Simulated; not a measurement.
# NiSnHo, a composed functional: a self-consistent calculation at fixed positions

Program: an electronic-structure code (development build), plane waves with its own PAW datasets. The cell is a known structure type with other elements put in, at an estimated volume. It was generated, and needn't be a real material.

## Input

Lengths are in Å, energies in eV and positions fractional. Keys for the starting density, mixing and convergence are left out.

```yaml
crystal:
  lattice:
    - [0.0, 3.120651, 3.120651]
    - [3.120651, 0.0, 3.120651]
    - [3.120651, 3.120651, 0.0]
  atoms:
    - { symbol: Ni, position: [0.25, 0.25, 0.25] }
    - { symbol: Sn, position: [0.0, 0.0, 0.0] }
    - { symbol: Ho, position: [0.5, 0.5, 0.5] }
kpoints:
  mp_grid: { grid: [3, 3, 3], shift: [0, 0, 0] }
magnetization:
  spin_polarized: false
scf:
  occupations: { method: cold, width: 0.0501 }
hamiltonian:
  pseudopotentials: { kind: paw }
  xc: { preset: r2scan0, exx: 0.077 }
basis:
  ecutwfc: 500
```

## Result

The hybrid ran on the mesh above. Its free energy and density were then corrected to a 5×5×5 mesh, by adding the change that an r2SCAN run showed between the two meshes.

- Free energy: -23210.2152 eV per cell, -7736.7384 eV per atom (its zero depends on the PAW datasets)
- Valence electrons: 53
- Spin: not polarised

Electrons near each atom are the smooth valence density's integral over a sphere (radii in Å: Ni 1.38, Sn 1.40, Ho 1.40). The spheres may overlap, only waves up to 11 Å⁻¹ are summed, and the values aren't ionic charges.

| Atom | Electrons |
|---|---|
| Ni 1 | 17.86 |
| Sn 2 | 12.42 |
| Ho 3 | 18.95 |

Long-wave Fourier components of the smooth valence density, as the integral over the cell of the density times exp(-iG·r), in electrons:

| h k l | d, Å | Re | Im |
|---|---|---|---|
| 0 0 1 | 3.603 | -5.66 | -14.8 |
| 0 1 0 | 3.603 | -5.65 | -14.8 |
| 1 0 0 | 3.603 | -5.64 | -14.8 |
| 1 1 1 | 3.603 | -5.65 | 14.8 |
| 0 1 1 | 3.121 | 8.32 | -0.01 |
| 1 0 1 | 3.121 | 8.37 | 0.00 |
| 1 1 0 | 3.121 | 8.37 | 0.00 |
| 0 1 -1 | 2.207 | 27.6 | 0.00 |
| 1 0 -1 | 2.207 | 27.6 | -0.01 |
| 1 1 2 | 2.207 | 27.6 | 0.00 |
| 1 2 1 | 2.207 | 27.6 | 0.00 |
| 1 -1 0 | 2.207 | 27.6 | -0.01 |
| 2 1 1 | 2.207 | 27.6 | 0.00 |
| 0 1 2 | 1.882 | -3.92 | 9.87 |

A later search on this cell and these settings reached a state 31 meV per atom lower, so the state above isn't the ground state. Spin polarisation was switched off, and a magnetic state may lie much lower.
